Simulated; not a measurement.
# Gd2, PBE0: a self-consistent calculation at fixed positions

Program: an electronic-structure code (development build), plane waves with its own PAW datasets. The cell matches entry 9010991 of the Crystallography Open Database, at 0.985 times its volume per atom.

## Input

Lengths are in Å, energies in eV and positions fractional. Keys for the starting density, mixing and convergence are left out.

```yaml
crystal:
  lattice:
    - [3.61799792, 0.0, 0.0]
    - [-1.80899896, 3.13327973, 0.0]
    - [0.0, 0.0, 5.75396995]
  atoms:
    - { symbol: Gd, position: [0.33333, 0.66667, 0.25], spin: 7.0 }
    - { symbol: Gd, position: [0.66666, 0.33333, 0.75], spin: -7.0 }
kpoints:
  mp_grid: { grid: [4, 4, 2], shift: [0, 0, 0] }
magnetization:
  spin_polarized: true
scf:
  occupations: { method: fermi_dirac }
hamiltonian:
  pseudopotentials: { kind: paw }
  xc: pbe0
basis:
  ecutwfc: 420
```

## Result

The hybrid ran on the mesh above. Its free energy and density were then corrected to a 6×6×3 mesh, by adding the change that a PBE run showed between the two meshes.

- Free energy: -18666.5307 eV per cell, -9333.2654 eV per atom (its zero depends on the PAW datasets)
- Valence electrons: 36
- k-points at the start of the run: 8
- Spin: collinear
- Total spin moment of the cell: about -15.6 μB

Electrons near each atom are the smooth valence density's integral over a sphere (radii in Å: Gd 1.40). The spheres may overlap, only waves up to 11 Å⁻¹ are summed, and the values aren't ionic charges. The spin moments are the program's own, from other spheres that don't overlap.

| Atom | Electrons | Spin moment, μB |
|---|---|---|
| Gd 1 | 15.67 | -7.54 |
| Gd 2 | 15.67 | -7.54 |

Long-wave Fourier components of the smooth valence density, as its integral over the cell times exp(-iG·r), in electrons:

| h k l | d, Å | Re | Im |
|---|---|---|---|
| 0 1 0 | 3.133 | -10.6 | 0.00 |
| 1 0 0 | 3.133 | -10.6 | 0.00 |
| 1 -1 0 | 3.133 | -10.6 | 0.00 |
| 0 0 2 | 2.877 | -19.9 | 0.00 |
| 0 1 1 | 2.752 | 16.5 | 0.00 |
| 0 1 -1 | 2.752 | -16.5 | 0.00 |
| 1 0 1 | 2.752 | -16.5 | 0.00 |
| 1 0 -1 | 2.752 | 16.5 | 0.00 |
| 1 -1 1 | 2.752 | 16.5 | 0.00 |
| 1 -1 -1 | 2.752 | -16.5 | 0.00 |
| 0 1 2 | 2.119 | 7.21 | 0.00 |
| 0 1 -2 | 2.119 | 7.21 | 0.00 |
| 1 0 2 | 2.119 | 7.21 | 0.00 |
| 1 0 -2 | 2.119 | 7.21 | 0.00 |

This state isn't known to be the ground state.
